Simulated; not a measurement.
# HC, a composed functional: a self-consistent calculation at fixed positions

Program: an electronic-structure code (development build), plane waves with its own PAW datasets. The system is an isolated atom, molecule or cluster in a periodic box.

## Input

Lengths are in Å, energies in eV and positions fractional. Keys for the starting density, mixing and convergence are left out.

```yaml
crystal:
  lattice:
    - [11.777705, 0.0, 0.0]
    - [0.0, 11.608231, 0.0]
    - [0.0, 0.0, 11.59961]
  atoms:
    - { symbol: H, position: [0.459839198, 0.520232191, 0.48787475], spin: 1.5 }
    - { symbol: C, position: [0.540160802, 0.479767809, 0.51212525], spin: 1.5 }
kpoints:
  mp_grid: { grid: [1, 1, 1], shift: [0.0, 0.0, 0.0] }
magnetization:
  spin_polarized: true
scf:
  occupations: { method: fermi_dirac, width: 0.0138 }
hamiltonian:
  pseudopotentials: { kind: paw }
  xc: { exchange: r2scan, correlation: pbe }
basis:
  ecutwfc: 500
```

## Result

- Free energy: -261.3766 eV per cell, -130.6883 eV per atom (its zero depends on the PAW datasets)
- Energy extrapolated to zero smearing: -261.3766 eV per cell
- Valence electrons: 5
- k-points at the start of the run: 1
- Spin: collinear
- Total spin moment of the cell: about 1.0 μB

Electrons near each atom are the smooth valence density's integral over a sphere (radii in Å: H 0.66, C 1.06). The spheres may overlap, only waves up to 11 Å⁻¹ are summed, and the values aren't ionic charges. The spin moments are the program's own, from other spheres that don't overlap.

| Atom | Electrons | Spin moment, μB |
|---|---|---|
| H 1 | 0.89 | -0.01 |
| C 2 | 3.32 | 0.20 |

Long-wave Fourier components of the smooth valence density, as its integral over the cell times exp(-iG·r), in electrons:

| h k l | d, Å | Re | Im |
|---|---|---|---|
| 1 0 0 | 11.778 | -4.63 | 0.83 |
| 0 1 0 | 11.608 | -4.76 | -0.43 |
| 0 0 1 | 11.600 | -4.77 | 0.26 |
| 1 1 0 | 8.268 | 4.61 | -0.39 |
| 1 -1 0 | 8.268 | 4.21 | -1.17 |
| 1 0 1 | 8.264 | 4.30 | -1.02 |
| 1 0 -1 | 8.264 | 4.54 | -0.55 |
| 0 1 1 | 8.205 | 4.56 | 0.16 |
| 0 1 -1 | 8.205 | 4.53 | 0.66 |
| 1 1 1 | 6.732 | -4.31 | 0.60 |
| 1 1 -1 | 6.732 | -4.51 | 0.14 |
| 1 -1 1 | 6.732 | -3.90 | 1.32 |
| 1 -1 -1 | 6.732 | -4.16 | 0.89 |
| 2 0 0 | 5.889 | 3.67 | -1.38 |

This state isn't known to be the ground state.
